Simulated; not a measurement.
# La2B2Al4Ru4, LDA: a self-consistent calculation at fixed positions

Program: an electronic-structure code (development build), plane waves with its own PAW datasets. The cell is strained, with displaced atoms. It was generated, and needn't be a real material.

## Input

Lengths are in Å, energies in eV and positions fractional. Keys for the starting density, mixing and convergence are left out.

```yaml
crystal:
  lattice:
    - [4.173826, -0.007358, -5.641643]
    - [0.002528, 4.078656, 0.007353]
    - [4.155051, 0.012414, 5.627678]
  atoms:
    - { symbol: La, position: [0.243217, 0.00623, 0.749512] }
    - { symbol: La, position: [0.751381, 0.993499, 0.261032] }
    - { symbol: B, position: [0.999023, 0.994113, 0.995838] }
    - { symbol: B, position: [0.506821, 0.006427, 0.485787] }
    - { symbol: Al, position: [0.135695, 0.508707, 0.393646] }
    - { symbol: Al, position: [0.624737, 0.545078, 0.881489] }
    - { symbol: Al, position: [0.380416, 0.488084, 0.122558] }
    - { symbol: Al, position: [0.893725, 0.528149, 0.634748] }
    - { symbol: Ru, position: [0.993989, 0.507986, 0.000624] }
    - { symbol: Ru, position: [0.49424, 0.516893, 0.485929] }
    - { symbol: Ru, position: [0.261943, 0.992519, 0.252225] }
    - { symbol: Ru, position: [0.737199, 0.006536, 0.756532] }
kpoints:
  mp_grid: { grid: [3, 5, 3], shift: [0.0, 0.0, 0.0] }
magnetization:
  spin_polarized: false
scf:
  occupations: { method: fermi_dirac }
  lower_state_search: "off"
hamiltonian:
  pseudopotentials: { kind: paw }
  xc: lda
basis:
  ecutwfc: 420
```

## Result

- Free energy: -37543.0949 eV per cell, -3128.5912 eV per atom (its zero depends on the PAW datasets)
- Energy extrapolated to zero smearing: -37543.0058 eV per cell
- Valence electrons: 104
- k-points at the start of the run: 23
- Spin: not polarised

Electrons near each atom are the smooth valence density's integral over a sphere (radii in Å: La 1.40, B 1.15, Al 1.40, Ru 1.40). The spheres may overlap, only waves up to 11 Å⁻¹ are summed, and the values aren't ionic charges.

| Atom | Electrons |
|---|---|
| La 1 | 8.30 |
| La 2 | 8.29 |
| B 3 | 3.23 |
| B 4 | 3.39 |
| Al 5 | 2.53 |
| Al 6 | 2.60 |
| Al 7 | 2.58 |
| Al 8 | 2.46 |
| Ru 9 | 15.63 |
| Ru 10 | 15.67 |
| Ru 11 | 15.64 |
| Ru 12 | 15.60 |

Long-wave Fourier components of the smooth valence density, as its integral over the cell times exp(-iG·r), in electrons:

| h k l | d, Å | Re | Im |
|---|---|---|---|
| 1 0 0 | 6.709 | -1.80 | -0.10 |
| 0 0 1 | 6.687 | -0.16 | -1.23 |
| 1 0 -1 | 5.635 | 43.4 | -0.48 |
| 1 0 1 | 4.164 | 11.2 | 3.10 |
| 0 1 0 | 4.079 | 11.2 | 2.58 |
| 0 1 1 | 3.487 | 0.99 | 0.32 |
| 1 -1 0 | 3.487 | -1.82 | 0.68 |
| 1 1 0 | 3.483 | -1.25 | -0.23 |
| 0 1 -1 | 3.477 | -1.29 | -1.36 |
| 2 0 -1 | 3.429 | -3.87 | 1.09 |
| 1 0 -2 | 3.420 | 2.86 | 2.39 |
| 2 0 0 | 3.354 | -6.05 | 1.01 |
| 0 0 2 | 3.344 | -6.30 | 4.00 |
| 1 -1 -1 | 3.309 | -6.06 | -1.65 |

This state isn't known to be the ground state.
